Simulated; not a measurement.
# Zn2S2, PBE: a self-consistent calculation at fixed positions

Program: an electronic-structure code (development build), plane waves with its own PAW datasets. The cell matches entry 9011665 of the Crystallography Open Database, at 0.961 times its volume per atom.

## Input

Lengths are in Å, energies in eV and positions fractional. Keys for the starting density, mixing and convergence are left out.

```yaml
crystal:
  lattice:
    - [3.76126698, 0.0, 0.0]
    - [-1.88063349, 3.25734998, 0.0]
    - [0.0, 0.0, 6.15264717]
  atoms:
    - { symbol: Zn, position: [0.66667, 0.33333, 0.0] }
    - { symbol: Zn, position: [0.33334, 0.66667, 0.5] }
    - { symbol: S, position: [0.66667, 0.33333, 0.375] }
    - { symbol: S, position: [0.33334, 0.66667, 0.875] }
kpoints:
  mp_grid: { grid: [6, 6, 3], shift: [0.0, 0.0, 0.0] }
magnetization:
  spin_polarized: false
scf:
  occupations: { method: fermi_dirac }
  lower_state_search: "off"
hamiltonian:
  pseudopotentials: { kind: paw }
  xc: pbe
basis:
  ecutwfc: 420
```

## Result

- Free energy: -8445.3652 eV per cell, -2111.3413 eV per atom (its zero depends on the PAW datasets)
- Energy extrapolated to zero smearing: -8445.3652 eV per cell
- Valence electrons: 36
- k-points at the start of the run: 14
- Spin: not polarised

Electrons near each atom are the smooth valence density's integral over a sphere (radii in Å: Zn 1.40, S 1.32). The spheres may overlap, only waves up to 11 Å⁻¹ are summed, and the values aren't ionic charges.

| Atom | Electrons |
|---|---|
| Zn 1 | 11.61 |
| Zn 2 | 11.61 |
| S 3 | 5.51 |
| S 4 | 5.51 |

Long-wave Fourier components of the smooth valence density, as its integral over the cell times exp(-iG·r), in electrons:

| h k l | d, Å | Re | Im |
|---|---|---|---|
| 0 1 0 | 3.257 | -11.8 | 0.00 |
| 1 0 0 | 3.257 | -11.8 | 0.00 |
| 1 -1 0 | 3.257 | -11.8 | 0.00 |
| 0 0 2 | 3.076 | 17.0 | 5.56 |
| 0 1 1 | 2.879 | -3.02 | -11.2 |
| 0 1 -1 | 2.879 | 3.02 | -11.2 |
| 1 0 1 | 2.879 | 3.02 | 11.2 |
| 1 0 -1 | 2.879 | -3.02 | 11.2 |
| 1 -1 1 | 2.879 | -3.02 | -11.2 |
| 1 -1 -1 | 2.879 | 3.02 | -11.2 |
| 0 1 2 | 2.236 | -6.99 | -1.27 |
| 0 1 -2 | 2.236 | -6.99 | 1.27 |
| 1 0 2 | 2.236 | -6.99 | -1.27 |
| 1 0 -2 | 2.236 | -6.99 | 1.27 |

This state isn't known to be the ground state.
